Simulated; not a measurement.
# P2SrH2O6, PBE: a self-consistent calculation at fixed positions

Program: an electronic-structure code (development build), plane waves with its own PAW datasets. The cell is a known structure type with other elements put in, then strained and with its atoms displaced. It was generated, and needn't be a real material.

## Input

Lengths are in Å, energies in eV and positions fractional. Keys for the starting density, mixing and convergence are left out.

```yaml
crystal:
  lattice:
    - [5.698377, -0.001096, -0.036367]
    - [-2.850138, 4.934319, -0.051534]
    - [-0.037447, -0.082894, 5.838132]
  atoms:
    - { symbol: P, position: [0.330197, 0.659909, 0.288076] }
    - { symbol: P, position: [0.66095, 0.323271, 0.696562] }
    - { symbol: Sr, position: [0.004293, 0.004069, 0.001547] }
    - { symbol: H, position: [0.323663, 0.64414, 0.564432] }
    - { symbol: H, position: [0.684814, 0.330436, 0.452562] }
    - { symbol: O, position: [0.181317, 0.828874, 0.233484] }
    - { symbol: O, position: [0.188296, 0.371288, 0.233733] }
    - { symbol: O, position: [0.63669, 0.814894, 0.224149] }
    - { symbol: O, position: [0.810425, 0.18436, 0.782974] }
    - { symbol: O, position: [0.803019, 0.647839, 0.784532] }
    - { symbol: O, position: [0.368546, 0.174515, 0.78002] }
kpoints:
  mp_grid: { grid: [4, 4, 3], shift: [0.0, 0.5, 0.0] }
magnetization:
  spin_polarized: false
scf:
  occupations: { method: fermi_dirac }
  lower_state_search: "off"
hamiltonian:
  pseudopotentials: { kind: paw }
  xc: pbe
basis:
  ecutwfc: 420
```

## Result

- Free energy: -8492.0370 eV per cell, -772.0034 eV per atom (its zero depends on the PAW datasets)
- Energy extrapolated to zero smearing: -8491.8628 eV per cell
- Valence electrons: 58
- k-points at the start of the run: 24
- Spin: not polarised

Electrons near each atom are the smooth valence density's integral over a sphere (radii in Å: P 1.39, Sr 1.40, H 0.66, O 0.95). The spheres may overlap, only waves up to 11 Å⁻¹ are summed, and the values aren't ionic charges.

| Atom | Electrons |
|---|---|
| P 1 | 8.46 |
| P 2 | 8.16 |
| Sr 3 | 8.51 |
| H 4 | 0.60 |
| H 5 | 0.74 |
| O 6 | 5.73 |
| O 7 | 5.93 |
| O 8 | 5.76 |
| O 9 | 5.84 |
| O 10 | 5.67 |
| O 11 | 5.81 |

Long-wave Fourier components of the smooth valence density, as its integral over the cell times exp(-iG·r), in electrons:

| h k l | d, Å | Re | Im |
|---|---|---|---|
| 0 0 1 | 5.836 | 9.54 | -0.32 |
| 1 -1 0 | 4.936 | 5.68 | -0.08 |
| 1 0 0 | 4.933 | 4.24 | 0.12 |
| 0 1 0 | 4.932 | 5.68 | -0.10 |
| 0 1 -1 | 3.821 | -6.04 | -0.51 |
| 1 0 -1 | 3.815 | 21.7 | 1.42 |
| 1 -1 1 | 3.774 | 21.4 | -0.49 |
| 1 -1 -1 | 3.763 | -5.85 | 0.20 |
| 1 0 1 | 3.721 | -7.19 | -0.24 |
| 0 1 1 | 3.716 | 21.2 | 0.62 |
| 0 0 2 | 2.918 | -21.4 | 1.61 |
| 2 -1 0 | 2.849 | 0.54 | 0.45 |
| 1 -2 0 | 2.849 | 0.31 | -3.27 |
| 1 1 0 | 2.847 | 0.61 | 0.07 |

This state isn't known to be the ground state.
